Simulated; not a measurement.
# Ti2Ge2Gd2, PBE: a self-consistent calculation at fixed positions

Program: an electronic-structure code (development build), plane waves with its own PAW datasets. The cell matches entry 1522057 of the Crystallography Open Database, at 0.962 times its volume per atom.

## Input

Lengths are in Å, energies in eV and positions fractional. Keys for the starting density, mixing and convergence are left out.

```yaml
crystal:
  lattice:
    - [4.01637008, 0.0, 0.0]
    - [0.0, 4.01637008, 0.0]
    - [0.0, 0.0, 7.62508205]
  atoms:
    - { symbol: Ti, position: [0.75, 0.25, 0.0] }
    - { symbol: Ti, position: [0.25, 0.75, 0.0] }
    - { symbol: Ge, position: [0.25, 0.25, 0.237] }
    - { symbol: Ge, position: [0.75, 0.75, 0.763] }
    - { symbol: Gd, position: [0.25, 0.25, 0.652] }
    - { symbol: Gd, position: [0.75, 0.75, 0.348] }
kpoints:
  mp_grid: { grid: [5, 5, 3], shift: [0.0, 0.0, 0.5] }
magnetization:
  spin_polarized: true
scf:
  occupations: { method: fermi_dirac }
hamiltonian:
  pseudopotentials: { kind: paw }
  xc: pbe
basis:
  ecutwfc: 420
```

## Result

- Free energy: -32257.8844 eV per cell, -5376.3141 eV per atom (its zero depends on the PAW datasets)
- Energy extrapolated to zero smearing: -32257.7978 eV per cell
- Valence electrons: 88
- k-points at the start of the run: 12
- Spin: collinear
- Total spin moment of the cell: about 14.1 μB

Electrons near each atom are the smooth valence density's integral over a sphere (radii in Å: Ti 1.40, Ge 1.40, Gd 1.40). The spheres may overlap, only waves up to 11 Å⁻¹ are summed, and the values aren't ionic charges. The spin moments are the program's own, from other spheres that don't overlap.

| Atom | Electrons | Spin moment, μB |
|---|---|---|
| Ti 1 | 10.98 | -0.36 |
| Ti 2 | 10.98 | -0.36 |
| Ge 3 | 13.21 | -0.03 |
| Ge 4 | 13.21 | -0.03 |
| Gd 5 | 15.78 | 7.13 |
| Gd 6 | 15.78 | 7.13 |

Long-wave Fourier components of the smooth valence density, as its integral over the cell times exp(-iG·r), in electrons:

| h k l | d, Å | Re | Im |
|---|---|---|---|
| 0 0 1 | 7.625 | 5.37 | 0.00 |
| 0 0 2 | 3.812 | -12.8 | 0.00 |
| 0 1 1 | 3.554 | -1.79 | 0.00 |
| 0 1 -1 | 3.554 | 1.79 | 0.00 |
| 1 0 1 | 3.554 | -1.79 | 0.00 |
| 1 0 -1 | 3.554 | 1.79 | 0.00 |
| 1 1 0 | 2.840 | -24.8 | 0.00 |
| 1 -1 0 | 2.840 | 24.8 | 0.00 |
| 0 1 2 | 2.765 | -21.1 | 0.00 |
| 0 1 -2 | 2.765 | 21.1 | 0.00 |
| 1 0 2 | 2.765 | -21.1 | 0.00 |
| 1 0 -2 | 2.765 | 21.1 | 0.00 |
| 1 1 1 | 2.661 | 22.4 | 0.00 |
| 1 1 -1 | 2.661 | 22.4 | 0.00 |

This state isn't known to be the ground state.
